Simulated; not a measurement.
# Tl4Pd2Sr, HSE06: a self-consistent calculation at fixed positions

Program: an electronic-structure code (development build), plane waves with its own PAW datasets. The cell is a crystal's, with a point defect. It was generated, and needn't be a real material.

## Input

Lengths are in Å, energies in eV and positions fractional. Keys for the starting density, mixing and convergence are left out.

```yaml
crystal:
  lattice:
    - [4.541614, -0.001449, -0.006715]
    - [2.272581, -5.571755, 0.005898]
    - [0.01217, 0.013702, -8.307765]
  atoms:
    - { symbol: Tl, position: [0.138068, 0.712215, 0.462666] }
    - { symbol: Tl, position: [0.819972, 0.295488, 0.956188] }
    - { symbol: Tl, position: [0.85071, 0.30251, 0.548644] }
    - { symbol: Tl, position: [0.154612, 0.709031, 0.080777] }
    - { symbol: Pd, position: [0.293479, 0.442996, 0.768563] }
    - { symbol: Pd, position: [0.736436, 0.56425, 0.242077] }
    - { symbol: Sr, position: [0.533644, 0.889, 0.742365] }
kpoints:
  mp_grid: { grid: [3, 2, 1], shift: [0, 0, 0] }
magnetization:
  spin_polarized: false
scf:
  occupations: { method: gaussian, width: 0.0117 }
hamiltonian:
  pseudopotentials: { kind: paw }
  xc: hse06
basis:
  ecutwfc: 420
```

## Result

The hybrid ran on the mesh above. Its free energy and density were then corrected to a 4×3×2 mesh, by adding the change that a PBE run showed between the two meshes.

- Free energy: -63289.4788 eV per cell, -9041.3541 eV per atom (its zero depends on the PAW datasets)
- Valence electrons: 98
- k-points at the start of the run: 4
- Spin: not polarised

Electrons near each atom are the smooth valence density's integral over a sphere (radii in Å: Tl 1.40, Pd 1.40, Sr 1.40). The spheres may overlap, only waves up to 11 Å⁻¹ are summed, and the values aren't ionic charges.

| Atom | Electrons |
|---|---|
| Tl 1 | 11.28 |
| Tl 2 | 11.29 |
| Tl 3 | 11.26 |
| Tl 4 | 11.29 |
| Pd 5 | 17.32 |
| Pd 6 | 17.25 |
| Sr 7 | 7.99 |

Long-wave Fourier components of the smooth valence density, as its integral over the cell times exp(-iG·r), in electrons:

| h k l | d, Å | Re | Im |
|---|---|---|---|
| 0 0 1 | 8.308 | 1.34 | 6.84 |
| 0 1 0 | 5.571 | -35.2 | 5.79 |
| 0 1 -1 | 4.634 | -20.9 | -6.68 |
| 0 1 1 | 4.620 | 16.6 | 3.26 |
| 1 1 0 | 4.207 | 12.3 | -1.54 |
| 1 0 0 | 4.205 | 9.21 | 2.90 |
| 0 0 2 | 4.154 | -6.33 | -2.82 |
| 1 0 1 | 3.758 | 13.6 | -9.02 |
| 1 1 1 | 3.755 | -14.0 | -1.31 |
| 1 1 -1 | 3.751 | 16.7 | 3.75 |
| 1 0 -1 | 3.746 | -19.0 | 9.25 |
| 0 1 -2 | 3.335 | 8.17 | -4.66 |
| 0 1 2 | 3.325 | 17.1 | -6.27 |
| 1 0 2 | 2.961 | 21.5 | -1.73 |

This state isn't known to be the ground state.
